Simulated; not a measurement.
# Cs2Co2Cl6, PBE: a self-consistent calculation at fixed positions

Program: an electronic-structure code (development build), plane waves with its own PAW datasets. The cell is strained, with displaced atoms. It was generated, and needn't be a real material.

## Input

Lengths are in Å, energies in eV and positions fractional. Keys for the starting density, mixing and convergence are left out.

```yaml
crystal:
  lattice:
    - [7.336166, -0.077024, -0.002818]
    - [-3.734788, 6.277685, 0.020014]
    - [-0.00236, 0.017992, 5.997213]
  atoms:
    - { symbol: Cs, position: [0.334312, 0.670362, 0.74721] }
    - { symbol: Cs, position: [0.65716, 0.334478, 0.244441] }
    - { symbol: Co, position: [0.996496, 0.993347, 0.004762] }
    - { symbol: Co, position: [0.994018, 0.990644, 0.507929] }
    - { symbol: Cl, position: [0.156767, 0.856262, 0.246697] }
    - { symbol: Cl, position: [0.310561, 0.155318, 0.753032] }
    - { symbol: Cl, position: [0.162924, 0.310596, 0.255351] }
    - { symbol: Cl, position: [0.848632, 0.149655, 0.747224] }
    - { symbol: Cl, position: [0.694966, 0.840261, 0.247454] }
    - { symbol: Cl, position: [0.837686, 0.693166, 0.748201] }
kpoints:
  mp_grid: { grid: [3, 3, 3], shift: [0.0, 0.0, 0.0] }
magnetization:
  spin_polarized: false
scf:
  occupations: { method: fermi_dirac }
  lower_state_search: "off"
hamiltonian:
  pseudopotentials: { kind: paw }
  xc: pbe
basis:
  ecutwfc: 420
```

## Result

- Free energy: -28081.3616 eV per cell, -2808.1362 eV per atom (its zero depends on the PAW datasets)
- Energy extrapolated to zero smearing: -28081.1753 eV per cell
- Valence electrons: 94
- k-points at the start of the run: 14
- Spin: not polarised

Electrons near each atom are the smooth valence density's integral over a sphere (radii in Å: Cs 1.40, Co 1.39, Cl 1.28). The spheres may overlap, only waves up to 11 Å⁻¹ are summed, and the values aren't ionic charges.

| Atom | Electrons |
|---|---|
| Cs 1 | 6.68 |
| Cs 2 | 6.68 |
| Co 3 | 16.35 |
| Co 4 | 16.36 |
| Cl 5 | 6.22 |
| Cl 6 | 6.20 |
| Cl 7 | 6.20 |
| Cl 8 | 6.21 |
| Cl 9 | 6.22 |
| Cl 10 | 6.23 |

Long-wave Fourier components of the smooth valence density, as its integral over the cell times exp(-iG·r), in electrons:

| h k l | d, Å | Re | Im |
|---|---|---|---|
| 1 -1 0 | 6.382 | 35.5 | -1.06 |
| 1 0 0 | 6.265 | 33.0 | 0.66 |
| 0 1 0 | 6.238 | 34.1 | 1.64 |
| 0 0 1 | 5.997 | 0.09 | 0.31 |
| 1 -1 -1 | 4.378 | 2.29 | -0.22 |
| 1 -1 1 | 4.363 | -2.40 | -0.80 |
| 1 0 1 | 4.338 | 0.91 | 0.42 |
| 0 1 1 | 4.336 | -1.63 | 0.30 |
| 1 0 -1 | 4.327 | -1.33 | -0.57 |
| 0 1 -1 | 4.310 | 1.96 | -0.75 |
| 2 -1 0 | 3.667 | 27.2 | 1.45 |
| 1 -2 0 | 3.651 | 27.3 | -2.22 |
| 1 1 0 | 3.585 | 26.5 | 2.13 |
| 2 -2 0 | 3.191 | 11.6 | -1.28 |

This state isn't known to be the ground state.
